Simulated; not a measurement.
# Cu8Nd4, PBE +U: a self-consistent calculation at fixed positions

Program: an electronic-structure code (development build), plane waves with its own PAW datasets. The cell matches entry 1527433 of the Crystallography Open Database, at 0.987 times its volume per atom.

## Input

Lengths are in Å, energies in eV and positions fractional. Keys for the starting density, mixing and convergence are left out.

```yaml
crystal:
  lattice:
    - [0.0, 7.00081507, 0.0]
    - [2.18224224, -3.50040754, 3.69293344]
    - [-4.36448448, 0.0, 7.38586687]
  atoms:
    - { symbol: Cu, position: [0.13355, 0.1659, 0.08295] }
    - { symbol: Cu, position: [0.63355, 0.1659, 0.58295] }
    - { symbol: Cu, position: [0.03235, 0.1659, 0.58295] }
    - { symbol: Cu, position: [0.53235, 0.1659, 0.08295] }
    - { symbol: Cu, position: [0.36645, 0.8341, 0.41705] }
    - { symbol: Cu, position: [0.86645, 0.8341, 0.91705] }
    - { symbol: Cu, position: [0.46765, 0.8341, 0.91705] }
    - { symbol: Cu, position: [0.96765, 0.8341, 0.41705] }
    - { symbol: Nd, position: [0.01915, 0.5383, 0.76915] }
    - { symbol: Nd, position: [0.51915, 0.5383, 0.26915] }
    - { symbol: Nd, position: [0.48085, 0.4617, 0.73085] }
    - { symbol: Nd, position: [0.98085, 0.4617, 0.23085] }
kpoints:
  mp_grid: { grid: [4, 5, 3], shift: [0.0, 0.5, 0.0] }
magnetization:
  spin_polarized: true
scf:
  occupations: { method: fermi_dirac }
hamiltonian:
  pseudopotentials: { kind: paw }
  xc: pbe
  hubbard: { projectors: atomic, sites: [{ species: Cu, l: d, u_eff: 2.05 }] }
basis:
  ecutwfc: 420
```

## Result

- Free energy: -82326.4695 eV per cell, -6860.5391 eV per atom (its zero depends on the PAW datasets)
- Energy extrapolated to zero smearing: -82326.1038 eV per cell
- Valence electrons: 208
- k-points at the start of the run: 31
- Spin: collinear

Electrons near each atom are the smooth valence density's integral over a sphere (radii in Å: Cu 1.40, Nd 1.40). The spheres may overlap, only waves up to 11 Å⁻¹ are summed, and the values aren't ionic charges. The spin moments are the program's own, from other spheres that don't overlap.

| Atom | Electrons | Spin moment, μB |
|---|---|---|
| Cu 1 | 18.64 | 0.01 |
| Cu 2 | 18.64 | 0.01 |
| Cu 3 | 18.64 | 0.01 |
| Cu 4 | 18.64 | 0.01 |
| Cu 5 | 18.64 | 0.01 |
| Cu 6 | 18.64 | 0.01 |
| Cu 7 | 18.64 | 0.01 |
| Cu 8 | 18.64 | 0.01 |
| Nd 9 | 11.66 | 3.35 |
| Nd 10 | 11.66 | 3.35 |
| Nd 11 | 11.66 | 3.35 |
| Nd 12 | 11.66 | 3.35 |

Long-wave Fourier components of the smooth valence density, as its integral over the cell times exp(-iG·r), in electrons:

| h k l | d, Å | Re | Im |
|---|---|---|---|
| 1 0 1 | 5.081 | -27.3 | 0.00 |
| 1 -1 -1 | 5.081 | 27.3 | 0.00 |
| 0 1 0 | 3.757 | 31.8 | 0.00 |
| 0 0 2 | 3.757 | 31.8 | 0.00 |
| 0 1 2 | 3.693 | -33.1 | 0.00 |
| 2 -1 0 | 3.500 | 68.8 | 0.00 |
| 1 1 1 | 2.615 | -39.6 | 0.00 |
| 1 -2 -1 | 2.615 | 39.6 | 0.00 |
| 1 0 3 | 2.615 | -39.6 | 0.00 |
| 1 -1 -3 | 2.615 | 39.6 | 0.00 |
| 2 -2 0 | 2.561 | 64.2 | 0.00 |
| 2 0 0 | 2.561 | 64.2 | 0.00 |
| 2 -1 2 | 2.561 | 64.2 | 0.00 |
| 2 -1 -2 | 2.561 | 64.2 | 0.00 |

This state isn't known to be the ground state. An open f shell has many self-consistent states, and a run often ends in a higher one.
